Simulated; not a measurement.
# Si7Li4Ca4, r2SCAN: a self-consistent calculation at fixed positions

Program: an electronic-structure code (development build), plane waves with its own PAW datasets. The cell is a crystal's, with a point defect. It was generated, and needn't be a real material.

## Input

Lengths are in Å, energies in eV and positions fractional. Keys for the starting density, mixing and convergence are left out.

```yaml
crystal:
  lattice:
    - [8.126274, 0.003997, 0.003913]
    - [0.001903, 3.864034, -0.003036]
    - [0.005242, -0.00854, 10.893626]
  atoms:
    - { symbol: Si, position: [0.241225, 0.230794, 0.427026] }
    - { symbol: Si, position: [0.259053, 0.75237, 0.939231] }
    - { symbol: Si, position: [0.723039, 0.239682, 0.081274] }
    - { symbol: Li, position: [0.000383, 0.244818, 0.615047] }
    - { symbol: Li, position: [0.507516, 0.74302, 0.109822] }
    - { symbol: Li, position: [0.49976, 0.231622, 0.899298] }
    - { symbol: Li, position: [0.994414, 0.771882, 0.387966] }
    - { symbol: Si, position: [0.658284, 0.254616, 0.667181] }
    - { symbol: Si, position: [0.83433, 0.750097, 0.176116] }
    - { symbol: Si, position: [0.170539, 0.254995, 0.833403] }
    - { symbol: Si, position: [0.332114, 0.756616, 0.318799] }
    - { symbol: Ca, position: [0.134258, 0.2556, 0.134953] }
    - { symbol: Ca, position: [0.3571, 0.742741, 0.634023] }
    - { symbol: Ca, position: [0.650657, 0.25434, 0.35114] }
    - { symbol: Ca, position: [0.855064, 0.724136, 0.86377] }
kpoints:
  mp_grid: { grid: [3, 5, 2], shift: [0.5, 0.0, 0.5] }
magnetization:
  spin_polarized: false
scf:
  occupations: { method: methfessel_paxton, width: 0.1651 }
  lower_state_search: "off"
hamiltonian:
  pseudopotentials: { kind: paw }
  xc: r2scan
basis:
  ecutwfc: 500
```

## Result

- Free energy: -12585.5512 eV per cell, -839.0367 eV per atom (its zero depends on the PAW datasets)
- Energy extrapolated to zero smearing: -12585.5500 eV per cell
- Valence electrons: 80
- k-points at the start of the run: 15
- Spin: not polarised

Electrons near each atom are the smooth valence density's integral over a sphere (radii in Å: Si 1.40, Li 1.40, Ca 1.40). The spheres may overlap, only waves up to 11 Å⁻¹ are summed, and the values aren't ionic charges.

| Atom | Electrons |
|---|---|
| Si 1 | 3.34 |
| Si 2 | 3.37 |
| Si 3 | 3.41 |
| Li 4 | 2.56 |
| Li 5 | 2.78 |
| Li 6 | 2.68 |
| Li 7 | 2.61 |
| Si 8 | 2.91 |
| Si 9 | 3.40 |
| Si 10 | 3.36 |
| Si 11 | 3.34 |
| Ca 12 | 8.41 |
| Ca 13 | 8.37 |
| Ca 14 | 8.37 |
| Ca 15 | 8.35 |

Long-wave Fourier components of the smooth valence density, as its integral over the cell times exp(-iG·r), in electrons:

| h k l | d, Å | Re | Im |
|---|---|---|---|
| 0 0 1 | 10.894 | 4.19 | -2.87 |
| 1 0 0 | 8.126 | -0.22 | -2.70 |
| 1 0 1 | 6.517 | 9.92 | 2.54 |
| 1 0 -1 | 6.511 | 5.77 | 3.04 |
| 0 0 2 | 5.447 | -4.65 | 1.16 |
| 1 0 2 | 4.527 | -10.4 | -2.23 |
| 1 0 -2 | 4.522 | 10.3 | -3.80 |
| 2 0 0 | 4.063 | -7.54 | -0.79 |
| 0 1 0 | 3.864 | -0.94 | -2.24 |
| 2 0 1 | 3.808 | -15.5 | -0.17 |
| 2 0 -1 | 3.806 | 13.8 | -1.99 |
| 0 1 -1 | 3.643 | 9.39 | 2.15 |
| 0 1 1 | 3.640 | -10.9 | 0.26 |
| 0 0 3 | 3.631 | 1.47 | 0.58 |

This state isn't known to be the ground state.
